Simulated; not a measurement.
# O6Se2Ag6N2, a composed functional: a self-consistent calculation at fixed positions

Program: an electronic-structure code (development build), plane waves with its own PAW datasets. The cell is a known structure type with other elements put in, at an estimated volume, with no exact symmetry. It was generated, and needn't be a real material.

## Input

Lengths are in Å, energies in eV and positions fractional. Keys for the starting density, mixing and convergence are left out.

```yaml
crystal:
  lattice:
    - [4.29680701, 2.43836678, 3.88878488]
    - [-4.28964029, 2.51029415, 3.83443431]
    - [0.06587435, -4.90029059, 3.83043917]
  atoms:
    - { symbol: O, position: [0.206208, 0.143657, 0.834947] }
    - { symbol: O, position: [0.833939, 0.199971, 0.109884] }
    - { symbol: O, position: [0.15365, 0.872272, 0.158918] }
    - { symbol: O, position: [0.359302, 0.629848, 0.651876] }
    - { symbol: O, position: [0.617554, 0.685879, 0.299574] }
    - { symbol: O, position: [0.68758, 0.318127, 0.612995] }
    - { symbol: Se, position: [0.01107, 0.003376, 0.019112] }
    - { symbol: Se, position: [0.496877, 0.479222, 0.519977] }
    - { symbol: Ag, position: [0.96979, 0.850962, 0.515792] }
    - { symbol: Ag, position: [0.521361, 0.990081, 0.820355] }
    - { symbol: Ag, position: [0.854183, 0.507676, 0.987847] }
    - { symbol: Ag, position: [0.99355, 0.338398, 0.48688] }
    - { symbol: Ag, position: [0.349058, 0.495144, 0.021778] }
    - { symbol: Ag, position: [0.504479, 0.008375, 0.312178] }
    - { symbol: "N", position: [0.851835, 0.825102, 0.862417] }
    - { symbol: "N", position: [0.371946, 0.358069, 0.380054] }
kpoints:
  mp_grid: { grid: [3, 3, 3], shift: [0.5, 0.5, 0.0] }
magnetization:
  spin_polarized: false
scf:
  occupations: { method: fermi_dirac }
  lower_state_search: "off"
hamiltonian:
  pseudopotentials: { kind: paw }
  xc: { exchange: r2scan, correlation: pbe }
basis:
  ecutwfc: 500
```

## Result

- Free energy: -60738.3287 eV per cell, -3796.1455 eV per atom (its zero depends on the PAW datasets)
- Energy extrapolated to zero smearing: -60738.3266 eV per cell
- Valence electrons: 192
- k-points at the start of the run: 14
- Spin: not polarised

Electrons near each atom are the smooth valence density's integral over a sphere (radii in Å: O 0.95, Se 1.40, Ag 1.40, N 1.02). The spheres may overlap, only waves up to 11 Å⁻¹ are summed, and the values aren't ionic charges.

| Atom | Electrons |
|---|---|
| O 1 | 5.64 |
| O 2 | 5.78 |
| O 3 | 6.06 |
| O 4 | 6.09 |
| O 5 | 5.59 |
| O 6 | 5.86 |
| Se 7 | 17.70 |
| Se 8 | 18.93 |
| Ag 9 | 17.89 |
| Ag 10 | 17.97 |
| Ag 11 | 18.12 |
| Ag 12 | 17.99 |
| Ag 13 | 17.83 |
| Ag 14 | 17.97 |
| N 15 | 4.80 |
| N 16 | 5.47 |

Long-wave Fourier components of the smooth valence density, as its integral over the cell times exp(-iG·r), in electrons:

| h k l | d, Å | Re | Im |
|---|---|---|---|
| 0 1 0 | 6.256 | 1.12 | -3.46 |
| 1 0 0 | 6.254 | -2.66 | 4.92 |
| 0 0 1 | 6.191 | 1.32 | -1.26 |
| 1 0 1 | 4.586 | 5.49 | -2.64 |
| 1 1 0 | 4.566 | 5.50 | 1.75 |
| 0 1 1 | 4.512 | 5.79 | 2.87 |
| 0 1 -1 | 4.297 | 7.40 | 5.13 |
| 1 -1 0 | 4.293 | 7.19 | 1.79 |
| 1 0 -1 | 4.235 | 9.13 | -3.33 |
| 1 1 1 | 3.851 | -5.68 | -7.10 |
| 1 -1 1 | 3.563 | 0.01 | -1.70 |
| 1 1 -1 | 3.521 | -0.48 | -2.75 |
| 1 -1 -1 | 3.493 | -4.02 | -2.61 |
| 0 2 0 | 3.128 | 49.3 | 25.6 |

This state isn't known to be the ground state.
